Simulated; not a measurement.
# PdBr, a composed functional with spin-orbit coupling: a self-consistent calculation at fixed positions

Program: an electronic-structure code (development build), plane waves with its own PAW datasets. The cell is a known structure type with other elements put in, at an estimated volume. It was generated, and needn't be a real material.

## Input

Lengths are in Å, energies in eV and positions fractional. Keys for the starting density, mixing and convergence are left out.

```yaml
crystal:
  lattice:
    - [0.0, 3.001583, 3.001583]
    - [3.001583, 0.0, 3.001583]
    - [3.001583, 3.001583, 0.0]
  atoms:
    - { symbol: Pd, position: [0.0, 0.0, 0.0] }
    - { symbol: Br, position: [0.5, 0.5, 0.5] }
kpoints:
  mp_grid: { grid: [3, 3, 3], shift: [0, 0, 0] }
magnetization:
  noncollinear: true
  spin_orbit: true
scf:
  occupations: { method: fermi_dirac }
hamiltonian:
  pseudopotentials: { kind: paw_fr }
  xc:
    exchange: pbe
    correlation: pbe
    exx: { coeff: 0.269, omega: 0.325 }
basis:
  ecutwfc: 420
```

## Result

The hybrid ran on the mesh above. Its free energy and density were then corrected to a 5×5×5 mesh, by adding the change that a PBE run showed between the two meshes.

- Free energy: -9758.1173 eV per cell, -4879.0587 eV per atom (its zero depends on the PAW datasets)
- Valence electrons: 25
- Spin: spinor wavefunctions, with every site's spin moment under 0.01 μB

Electrons near each atom are the smooth valence density's integral over a sphere (radii in Å: Pd 1.40, Br 1.40). The spheres may overlap, only waves up to 11 Å⁻¹ are summed, and the values aren't ionic charges.

| Atom | Electrons |
|---|---|
| Pd 1 | 16.83 |
| Br 2 | 5.97 |

Long-wave Fourier components of the smooth valence density, as its integral over the cell times exp(-iG·r), in electrons:

| h k l | d, Å | Re | Im |
|---|---|---|---|
| 0 0 1 | 3.466 | 9.32 | 0.00 |
| 0 1 0 | 3.466 | 9.32 | 0.00 |
| 1 0 0 | 3.466 | 9.30 | 0.00 |
| 1 1 1 | 3.466 | 9.32 | 0.00 |
| 0 1 1 | 3.002 | 14.5 | 0.00 |
| 1 0 1 | 3.002 | 14.5 | 0.00 |
| 1 1 0 | 3.002 | 14.5 | 0.00 |
| 1 2 1 | 2.122 | 9.20 | 0.00 |
| 2 1 1 | 2.122 | 9.19 | 0.00 |
| 0 1 -1 | 2.122 | 9.20 | 0.00 |
| 1 0 -1 | 2.122 | 9.19 | 0.00 |
| 1 1 2 | 2.122 | 9.20 | 0.00 |
| 1 -1 0 | 2.122 | 9.19 | 0.00 |
| 0 1 2 | 1.810 | 6.05 | 0.00 |

A later search on this cell and these settings reached a lower state, so the state above isn't the ground state.
